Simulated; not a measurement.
# YbNi2, a composed functional: a self-consistent calculation at fixed positions

Program: an electronic-structure code (development build), plane waves with its own PAW datasets. The system is an isolated atom, molecule or cluster in a periodic box.

## Input

Lengths are in Å, energies in eV and positions fractional. Keys for the starting density, mixing and convergence are left out.

```yaml
crystal:
  lattice:
    - [11.893956, 0.0, 0.0]
    - [0.0, 11.893956, 0.0]
    - [0.0, 0.0, 11.893956]
  atoms:
    - { symbol: Yb, position: [0.5, 0.5, 0.5], spin: 1 }
    - { symbol: Ni, position: [0.5, 0.333435261, 0.703144919], spin: 2 }
    - { symbol: Ni, position: [0.666564739, 0.5, 0.296855081], spin: 2 }
kpoints:
  mp_grid: { grid: [1, 1, 1], shift: [0.0, 0.0, 0.0] }
magnetization:
  spin_polarized: true
scf:
  occupations: { method: fermi_dirac, width: 0.0525 }
hamiltonian:
  pseudopotentials: { kind: paw }
  xc: { exchange: { rpbe: 0.89, pbe: 0.11 }, correlation: lyp }
basis:
  ecutwfc: 420
```

## Result

- Free energy: -25478.9111 eV per cell, -8492.9704 eV per atom (its zero depends on the PAW datasets)
- Energy extrapolated to zero smearing: -25478.8557 eV per cell
- Valence electrons: 60
- k-points at the start of the run: 1
- Spin: collinear
- Total spin moment of the cell: about 2.0 μB

Electrons near each atom are the smooth valence density's integral over a sphere (radii in Å: Yb 1.40, Ni 1.38). The spheres may overlap, only waves up to 11 Å⁻¹ are summed, and the values aren't ionic charges. The spin moments are the program's own, from other spheres that don't overlap.

| Atom | Electrons | Spin moment, μB |
|---|---|---|
| Yb 1 | 21.93 | 0.00 |
| Ni 2 | 16.92 | 1.03 |
| Ni 3 | 16.92 | 1.03 |

Long-wave Fourier components of the smooth valence density, as its integral over the cell times exp(-iG·r), in electrons:

| h k l | d, Å | Re | Im |
|---|---|---|---|
| 0 0 1 | 11.894 | -33.2 | 0.00 |
| 0 1 0 | 11.894 | -49.6 | -15.5 |
| 1 0 0 | 11.894 | -49.6 | 15.5 |
| 0 1 1 | 8.410 | 44.3 | 12.7 |
| 0 1 -1 | 8.410 | 15.4 | -3.76 |
| 1 0 1 | 8.410 | 44.3 | -12.7 |
| 1 0 -1 | 8.410 | 15.4 | 3.76 |
| 1 1 0 | 8.410 | 39.7 | 0.00 |
| 1 -1 0 | 8.410 | 39.7 | -30.2 |
| 1 1 1 | 6.867 | -54.8 | 0.00 |
| 1 1 -1 | 6.867 | 1.63 | 0.00 |
| 1 -1 1 | 6.867 | -26.6 | 8.76 |
| 1 -1 -1 | 6.867 | -26.6 | 8.76 |
| 0 0 2 | 5.947 | -6.64 | 0.00 |

A later search on this cell and these settings reached a state 1.2 meV per atom lower, so the state above isn't the ground state.
